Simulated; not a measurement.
# TmTi2O6, PBE: a self-consistent calculation at fixed positions

Program: an electronic-structure code (development build), plane waves with its own PAW datasets. The cell is disordered. It was generated, and needn't be a real material.

## Input

Lengths are in Å, energies in eV and positions fractional. Keys for the starting density, mixing and convergence are left out.

```yaml
crystal:
  lattice:
    - [4.776124, -1.297473, 0.88993]
    - [0.254084, 4.937465, 0.660392]
    - [-0.847597, 1.549511, 4.881491]
  atoms:
    - { symbol: Tm, position: [0.682079, 0.507574, 0.072551] }
    - { symbol: Ti, position: [0.412602, 0.71167, 0.477659] }
    - { symbol: Ti, position: [0.623786, 0.150892, 0.711301] }
    - { symbol: O, position: [0.938744, 0.859479, 0.617893] }
    - { symbol: O, position: [0.809412, 0.997776, 0.230824] }
    - { symbol: O, position: [0.080563, 0.282803, 0.563005] }
    - { symbol: O, position: [0.046661, 0.371137, 0.85146] }
    - { symbol: O, position: [0.959389, 0.685645, 0.397755] }
    - { symbol: O, position: [0.310275, 0.095171, 0.055649] }
kpoints:
  mp_grid: { grid: [4, 4, 4], shift: [0.5, 0.0, 0.0] }
magnetization:
  spin_polarized: false
scf:
  occupations: { method: fermi_dirac }
  lower_state_search: "off"
hamiltonian:
  pseudopotentials: { kind: paw }
  xc: pbe
basis:
  ecutwfc: 420
```

## Result

- Free energy: -21301.2755 eV per cell, -2366.8084 eV per atom (its zero depends on the PAW datasets)
- Energy extrapolated to zero smearing: -21301.0193 eV per cell
- Valence electrons: 83
- k-points at the start of the run: 32
- Spin: not polarised

Electrons near each atom are the smooth valence density's integral over a sphere (radii in Å: Tm 1.40, Ti 1.40, O 0.95). The spheres may overlap, only waves up to 11 Å⁻¹ are summed, and the values aren't ionic charges.

| Atom | Electrons |
|---|---|
| Tm 1 | 20.88 |
| Ti 2 | 10.64 |
| Ti 3 | 10.63 |
| O 4 | 5.41 |
| O 5 | 5.45 |
| O 6 | 5.38 |
| O 7 | 5.38 |
| O 8 | 5.45 |
| O 9 | 5.42 |

Long-wave Fourier components of the smooth valence density, as its integral over the cell times exp(-iG·r), in electrons:

| h k l | d, Å | Re | Im |
|---|---|---|---|
| 1 0 0 | 4.943 | -3.30 | 18.5 |
| 0 0 1 | 4.731 | 1.53 | -0.97 |
| 0 1 0 | 4.478 | -9.35 | -0.64 |
| 0 1 1 | 4.222 | -0.25 | -5.99 |
| 1 -1 0 | 3.646 | 2.99 | -7.52 |
| 1 -1 -1 | 3.483 | 15.2 | -10.2 |
| 1 0 1 | 3.437 | -2.42 | 14.8 |
| 1 0 -1 | 3.399 | -12.4 | 9.10 |
| 1 1 0 | 3.066 | 2.08 | -9.05 |
| 1 1 1 | 2.993 | -10.5 | -19.7 |
| 0 1 -1 | 2.742 | -20.0 | -15.5 |
| 0 1 2 | 2.568 | -20.2 | 8.44 |
| 1 -1 1 | 2.520 | -0.50 | -25.7 |
| 2 0 0 | 2.471 | -0.83 | -7.10 |

This state isn't known to be the ground state.
